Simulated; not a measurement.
# Pd2InDy, PBE +U: a self-consistent calculation at fixed positions

Program: an electronic-structure code (development build), plane waves with its own PAW datasets. The cell matches entry 1524285 of the Crystallography Open Database, at 0.973 times its volume per atom.

## Input

Lengths are in Å, energies in eV and positions fractional. Keys for the starting density, mixing and convergence are left out.

```yaml
crystal:
  lattice:
    - [0.0, 3.32944027, 3.32944027]
    - [3.32944027, 0.0, 3.32944027]
    - [3.32944027, 3.32944027, 0.0]
  atoms:
    - { symbol: Pd, position: [0.25, 0.25, 0.25], spin: 1.0 }
    - { symbol: Pd, position: [0.75, 0.75, 0.75], spin: 1.0 }
    - { symbol: In, position: [0.0, 0.0, 0.0] }
    - { symbol: Dy, position: [0.5, 0.5, 0.5], spin: 5.0 }
kpoints:
  mp_grid: { grid: [5, 5, 5], shift: [0.0, 0.0, 0.0] }
magnetization:
  spin_polarized: true
scf:
  occupations: { method: methfessel_paxton, width: 0.1912 }
hamiltonian:
  pseudopotentials: { kind: paw }
  xc: pbe
  hubbard:
    projectors: atomic
    sites:
      - { species: Dy, l: f, u_eff: 6.78 }
      - { species: Pd, l: d, u_eff: 3.58 }
basis:
  ecutwfc: 420
```

## Result

- Free energy: -30150.3391 eV per cell, -7537.5848 eV per atom (its zero depends on the PAW datasets)
- Energy extrapolated to zero smearing: -30150.3401 eV per cell
- Valence electrons: 69
- k-points at the start of the run: 63 (the crystal's symmetry wasn't imposed)
- Spin: collinear
- Total spin moment of the cell: about 5.2 μB

Electrons near each atom are the smooth valence density's integral over a sphere (radii in Å: Pd 1.40, In 1.40, Dy 1.40). The spheres may overlap, only waves up to 11 Å⁻¹ are summed, and the values aren't ionic charges. The spin moments are the program's own, from other spheres that don't overlap.

| Atom | Electrons | Spin moment, μB |
|---|---|---|
| Pd 1 | 17.43 | 0.00 |
| Pd 2 | 17.43 | 0.00 |
| In 3 | 11.58 | 0.01 |
| Dy 4 | 17.83 | 5.07 |

Long-wave Fourier components of the smooth valence density, as the integral over the cell of the density times exp(-iG·r), in electrons:

| h k l | d, Å | Re | Im |
|---|---|---|---|
| 0 0 1 | 3.845 | -5.45 | 0.00 |
| 0 1 0 | 3.845 | -5.45 | 0.00 |
| 1 0 0 | 3.845 | -5.45 | 0.00 |
| 1 1 1 | 3.845 | -5.45 | 0.00 |
| 0 1 1 | 3.329 | -3.66 | 0.00 |
| 1 0 1 | 3.329 | -3.67 | 0.00 |
| 1 1 0 | 3.329 | -3.67 | 0.00 |
| 0 1 -1 | 2.354 | 34.4 | 0.00 |
| 1 0 -1 | 2.354 | 34.4 | 0.00 |
| 1 1 2 | 2.354 | 34.4 | 0.00 |
| 1 2 1 | 2.354 | 34.4 | 0.00 |
| 1 -1 0 | 2.354 | 34.4 | 0.00 |
| 2 1 1 | 2.354 | 34.4 | 0.00 |
| 0 1 2 | 2.008 | -3.80 | 0.00 |

This state isn't known to be the ground state. An open f shell has many self-consistent states, and a run often ends in a higher one.
